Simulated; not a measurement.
# Ca2Sb2C2, r2SCAN: a self-consistent calculation at fixed positions

Program: an electronic-structure code (development build), plane waves with its own PAW datasets. The cell is a known structure type with other elements put in, at an estimated volume. It was generated, and needn't be a real material.

## Input

Lengths are in Å, energies in eV and positions fractional. Keys for the starting density, mixing and convergence are left out.

```yaml
crystal:
  lattice:
    - [4.277169, 0.0, 0.0]
    - [-2.138585, 3.704138, 0.0]
    - [0.0, 0.0, 7.827863]
  atoms:
    - { symbol: Ca, position: [0.0, 0.0, 0.0] }
    - { symbol: Ca, position: [0.0, 0.0, 0.5] }
    - { symbol: Sb, position: [0.3333, 0.6667, 0.75] }
    - { symbol: Sb, position: [0.6666, 0.3333, 0.25] }
    - { symbol: C, position: [0.3333, 0.6667, 0.25] }
    - { symbol: C, position: [0.6666, 0.3333, 0.75] }
kpoints:
  mp_grid: { grid: [5, 5, 3], shift: [0.0, 0.0, 0.0] }
magnetization:
  spin_polarized: false
scf:
  occupations: { method: gaussian, width: 0.0133 }
  lower_state_search: "off"
hamiltonian:
  pseudopotentials: { kind: paw }
  xc: r2scan
basis:
  ecutwfc: 500
```

## Result

- Free energy: -17141.0194 eV per cell, -2856.8366 eV per atom (its zero depends on the PAW datasets)
- Energy extrapolated to zero smearing: -17141.0184 eV per cell
- Valence electrons: 58
- k-points at the start of the run: 18
- Spin: not polarised

Electrons near each atom are the smooth valence density's integral over a sphere (radii in Å: Ca 1.40, Sb 1.40, C 1.06). The spheres may overlap, only waves up to 11 Å⁻¹ are summed, and the values aren't ionic charges.

| Atom | Electrons |
|---|---|
| Ca 1 | 8.45 |
| Ca 2 | 8.45 |
| Sb 3 | 13.20 |
| Sb 4 | 13.20 |
| C 5 | 3.34 |
| C 6 | 3.34 |

Long-wave Fourier components of the smooth valence density, as its integral over the cell times exp(-iG·r), in electrons:

| h k l | d, Å | Re | Im |
|---|---|---|---|
| 0 0 2 | 3.914 | -13.6 | 0.00 |
| 0 1 0 | 3.704 | -0.27 | 0.00 |
| 1 0 0 | 3.704 | -0.28 | 0.00 |
| 1 -1 0 | 3.704 | -0.28 | 0.00 |
| 0 1 1 | 3.348 | -12.2 | 0.00 |
| 0 1 -1 | 3.348 | 12.2 | 0.00 |
| 1 0 1 | 3.348 | 12.2 | 0.00 |
| 1 0 -1 | 3.348 | -12.2 | 0.00 |
| 1 -1 1 | 3.348 | -12.2 | 0.00 |
| 1 -1 -1 | 3.348 | 12.2 | 0.00 |
| 0 1 2 | 2.690 | 20.2 | 0.00 |
| 0 1 -2 | 2.690 | 20.2 | 0.00 |
| 1 0 2 | 2.690 | 20.2 | 0.00 |
| 1 0 -2 | 2.690 | 20.2 | 0.00 |

This state isn't known to be the ground state.
